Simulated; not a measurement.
# Nb2Na2Cu2, r2SCAN: a self-consistent calculation at fixed positions

Program: an electronic-structure code (development build), plane waves with its own PAW datasets. The cell is a known structure type with other elements put in, at an estimated volume. It was generated, and needn't be a real material.

## Input

Lengths are in Å, energies in eV and positions fractional. Keys for the starting density, mixing and convergence are left out.

```yaml
crystal:
  lattice:
    - [3.915832, 0.0, 0.0]
    - [0.0, 3.915832, 0.0]
    - [0.0, 0.0, 6.513652]
  atoms:
    - { symbol: Nb, position: [0.25, 0.25, 0.723] }
    - { symbol: Nb, position: [0.75, 0.75, 0.277] }
    - { symbol: Na, position: [0.25, 0.25, 0.151] }
    - { symbol: Na, position: [0.75, 0.75, 0.849] }
    - { symbol: Cu, position: [0.75, 0.25, 0.5] }
    - { symbol: Cu, position: [0.25, 0.75, 0.5] }
kpoints:
  mp_grid: { grid: [5, 5, 3], shift: [0.5, 0.5, 0.0] }
magnetization:
  spin_polarized: false
scf:
  occupations: { method: fermi_dirac }
  lower_state_search: "off"
hamiltonian:
  pseudopotentials: { kind: paw }
  xc: r2scan
basis:
  ecutwfc: 500
```

## Result

- Free energy: -25360.1244 eV per cell, -4226.6874 eV per atom (its zero depends on the PAW datasets)
- Energy extrapolated to zero smearing: -25360.0589 eV per cell
- Valence electrons: 82
- k-points at the start of the run: 12
- Spin: not polarised

Electrons near each atom are the smooth valence density's integral over a sphere (radii in Å: Nb 1.40, Na 1.40, Cu 1.40). The spheres may overlap, only waves up to 11 Å⁻¹ are summed, and the values aren't ionic charges.

| Atom | Electrons |
|---|---|
| Nb 1 | 11.42 |
| Nb 2 | 11.42 |
| Na 3 | 8.64 |
| Na 4 | 8.64 |
| Cu 5 | 19.13 |
| Cu 6 | 19.13 |

Long-wave Fourier components of the smooth valence density, as its integral over the cell times exp(-iG·r), in electrons:

| h k l | d, Å | Re | Im |
|---|---|---|---|
| 0 0 1 | 6.514 | -29.9 | 0.00 |
| 0 1 1 | 3.356 | 3.53 | 0.00 |
| 0 1 -1 | 3.356 | -3.53 | 0.00 |
| 1 0 1 | 3.356 | 3.53 | 0.00 |
| 1 0 -1 | 3.356 | -3.53 | 0.00 |
| 0 0 2 | 3.257 | 11.9 | 0.00 |
| 1 1 0 | 2.769 | 3.13 | 0.00 |
| 1 -1 0 | 2.769 | -3.13 | 0.00 |
| 1 1 1 | 2.548 | -31.9 | 0.00 |
| 1 1 -1 | 2.548 | -31.9 | 0.00 |
| 1 -1 1 | 2.548 | 31.9 | 0.00 |
| 1 -1 -1 | 2.548 | 31.9 | 0.00 |
| 0 1 2 | 2.504 | -15.3 | 0.00 |
| 0 1 -2 | 2.504 | 15.3 | 0.00 |

This state isn't known to be the ground state.
